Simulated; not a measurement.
# F6CdTi, LDA +U: a self-consistent calculation at fixed positions

Program: an electronic-structure code (development build), plane waves with its own PAW datasets. The cell is strained, with displaced atoms. It was generated, and needn't be a real material.

## Input

Lengths are in Å, energies in eV and positions fractional. Keys for the starting density, mixing and convergence are left out.

```yaml
crystal:
  lattice:
    - [5.44379, -0.033711, -0.130061]
    - [-2.751089, 4.821091, 0.068381]
    - [-2.8464, 1.621681, 4.772501]
  atoms:
    - { symbol: F, position: [0.388966, 0.96108, 0.193305] }
    - { symbol: F, position: [0.059381, 0.184557, 0.228728] }
    - { symbol: F, position: [0.751038, 0.645252, 0.189492] }
    - { symbol: F, position: [0.632337, 0.026311, 0.818631] }
    - { symbol: F, position: [0.949603, 0.761007, 0.784551] }
    - { symbol: F, position: [0.215865, 0.36227, 0.794101] }
    - { symbol: Cd, position: [0.982795, 0.986979, 0.987313] }
    - { symbol: Ti, position: [0.471249, 0.492832, 0.474519] }
kpoints:
  mp_grid: { grid: [4, 4, 4], shift: [0.5, 0.0, 0.5] }
magnetization:
  spin_polarized: true
scf:
  occupations: { method: fermi_dirac }
hamiltonian:
  pseudopotentials: { kind: paw }
  xc: lda
  hubbard:
    projectors: atomic
    sites: [{ species: Ti, l: d, u_eff: 6.65 }]
    double_counting: amf
basis:
  ecutwfc: 420
```

## Result

- Free energy: -15326.8796 eV per cell, -1915.8600 eV per atom (its zero depends on the PAW datasets)
- Energy extrapolated to zero smearing: -15326.8095 eV per cell
- Valence electrons: 74
- k-points at the start of the run: 32
- Spin: collinear
- Total spin moment of the cell: about 1.1 μB

Electrons near each atom are the smooth valence density's integral over a sphere (radii in Å: F 0.96, Cd 1.40, Ti 1.40). The spheres may overlap, only waves up to 11 Å⁻¹ are summed, and the values aren't ionic charges. The spin moments are the program's own, from other spheres that don't overlap.

| Atom | Electrons | Spin moment, μB |
|---|---|---|
| F 1 | 6.64 | 0.07 |
| F 2 | 6.67 | 0.13 |
| F 3 | 6.70 | 0.12 |
| F 4 | 6.79 | 0.09 |
| F 5 | 6.63 | 0.14 |
| F 6 | 6.65 | 0.12 |
| Cd 7 | 20.43 | 0.24 |
| Ti 8 | 10.19 | 0.10 |

Eigenvalues of the Hubbard occupation matrices (spin up; spin down):

- Ti 8 3d: 0.04 0.04 0.13 0.16 0.98; 0.04 0.05 0.12 0.16 0.90

Long-wave Fourier components of the smooth valence density, as the integral over the cell of the density times exp(-iG·r), in electrons:

| h k l | d, Å | Re | Im |
|---|---|---|---|
| 0 0 1 | 4.702 | 18.5 | -0.25 |
| 1 -1 -1 | 4.568 | 11.5 | 1.51 |
| 0 1 0 | 4.546 | 14.5 | 2.13 |
| 1 0 0 | 4.412 | 11.4 | 0.52 |
| 1 0 -1 | 3.993 | 23.3 | -0.06 |
| 0 1 1 | 3.972 | 25.6 | 2.91 |
| 1 -1 0 | 3.869 | 28.3 | 2.36 |
| 1 -1 -2 | 2.893 | 20.3 | -2.42 |
| 0 1 -1 | 2.842 | 22.1 | 2.32 |
| 1 -2 -1 | 2.775 | 8.14 | 0.48 |
| 1 0 1 | 2.768 | 17.6 | 7.36 |
| 1 1 0 | 2.745 | 3.23 | 3.13 |
| 2 -1 -1 | 2.719 | 2.93 | 3.08 |
| 1 0 -2 | 2.465 | 0.79 | -0.05 |

This state isn't known to be the ground state.
